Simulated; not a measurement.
# BaF6Cr, PBE +U: a self-consistent calculation at fixed positions

Program: an electronic-structure code (development build), plane waves with its own PAW datasets. The cell is a crystal's, with a point defect. It was generated, and needn't be a real material.

## Input

Lengths are in Å, energies in eV and positions fractional. Keys for the starting density, mixing and convergence are left out.

```yaml
crystal:
  lattice:
    - [3.725431, 2.145324, 2.398315]
    - [-3.694741, 2.105752, 2.386236]
    - [-0.018926, -4.285055, 2.42249]
  atoms:
    - { symbol: Ba, position: [0.486276, 0.510297, 0.49742] }
    - { symbol: F, position: [0.273131, 0.897616, 0.277733] }
    - { symbol: F, position: [0.248102, 0.233149, 0.890536] }
    - { symbol: F, position: [0.896116, 0.243892, 0.267191] }
    - { symbol: F, position: [0.733365, 0.119519, 0.724548] }
    - { symbol: Cr, position: [0.101873, 0.741801, 0.745964], spin: 3.0 }
    - { symbol: F, position: [0.739674, 0.743394, 0.092836] }
    - { symbol: F, position: [0.982225, 0.003531, 0.99478] }
kpoints:
  mp_grid: { grid: [4, 4, 4], shift: [0.0, 0.5, 0.0] }
magnetization:
  spin_polarized: true
scf:
  occupations: { method: gaussian, width: 0.1473 }
hamiltonian:
  pseudopotentials: { kind: paw }
  xc: pbe
  hubbard:
    projectors: all-electron-ortho-atomic
    sites:
      - { species: Cr, l: d, u_eff: 2.37 }
      - { species: F, l: p, u_eff: 0.0 }
    v: [{ species: [Cr, F], l: [d, p], v: 0.93, r_cut: 2.241 }]
total_charge: 2
basis:
  ecutwfc: 420
```

## Result

- Free energy: -14177.2697 eV per cell, -1772.1587 eV per atom (its zero depends on the PAW datasets)
- Energy extrapolated to zero smearing: -14177.2524 eV per cell
- Valence electrons: 64
- k-points at the start of the run: 32
- Spin: collinear
- Total spin moment of the cell: about 1.9 μB

Electrons near each atom are the smooth valence density's integral over a sphere (radii in Å: Ba 1.40, F 0.96, Cr 1.40). The spheres may overlap, only waves up to 11 Å⁻¹ are summed, and the values aren't ionic charges. The spin moments are the program's own, from other spheres that don't overlap.

| Atom | Electrons | Spin moment, μB |
|---|---|---|
| Ba 1 | 7.23 | 0.01 |
| F 2 | 6.50 | -0.35 |
| F 3 | 6.47 | -0.13 |
| F 4 | 6.38 | -0.64 |
| F 5 | 6.43 | -0.57 |
| Cr 6 | 12.66 | 2.92 |
| F 7 | 6.43 | 0.18 |
| F 8 | 6.46 | -0.39 |

Long-wave Fourier components of the smooth valence density, as its integral over the cell times exp(-iG·r), in electrons:

| h k l | d, Å | Re | Im |
|---|---|---|---|
| 0 0 1 | 4.812 | 7.10 | 5.59 |
| 1 0 0 | 4.803 | 12.1 | -2.79 |
| 0 1 0 | 4.764 | 9.95 | 4.75 |
| 1 0 -1 | 3.720 | 4.56 | -3.05 |
| 1 -1 0 | 3.710 | 3.33 | -2.40 |
| 0 1 -1 | 3.686 | 10.6 | 0.73 |
| 1 0 1 | 3.149 | 12.8 | 5.05 |
| 0 1 1 | 3.148 | 6.36 | 0.02 |
| 1 1 0 | 3.128 | 12.7 | 2.47 |
| 1 -1 -1 | 2.946 | 7.45 | 1.84 |
| 1 -1 1 | 2.930 | 16.4 | -2.76 |
| 1 1 -1 | 2.918 | 12.1 | -2.26 |
| 0 0 2 | 2.406 | -12.2 | 1.42 |
| 1 1 1 | 2.402 | -24.0 | 1.75 |

This state isn't known to be the ground state.
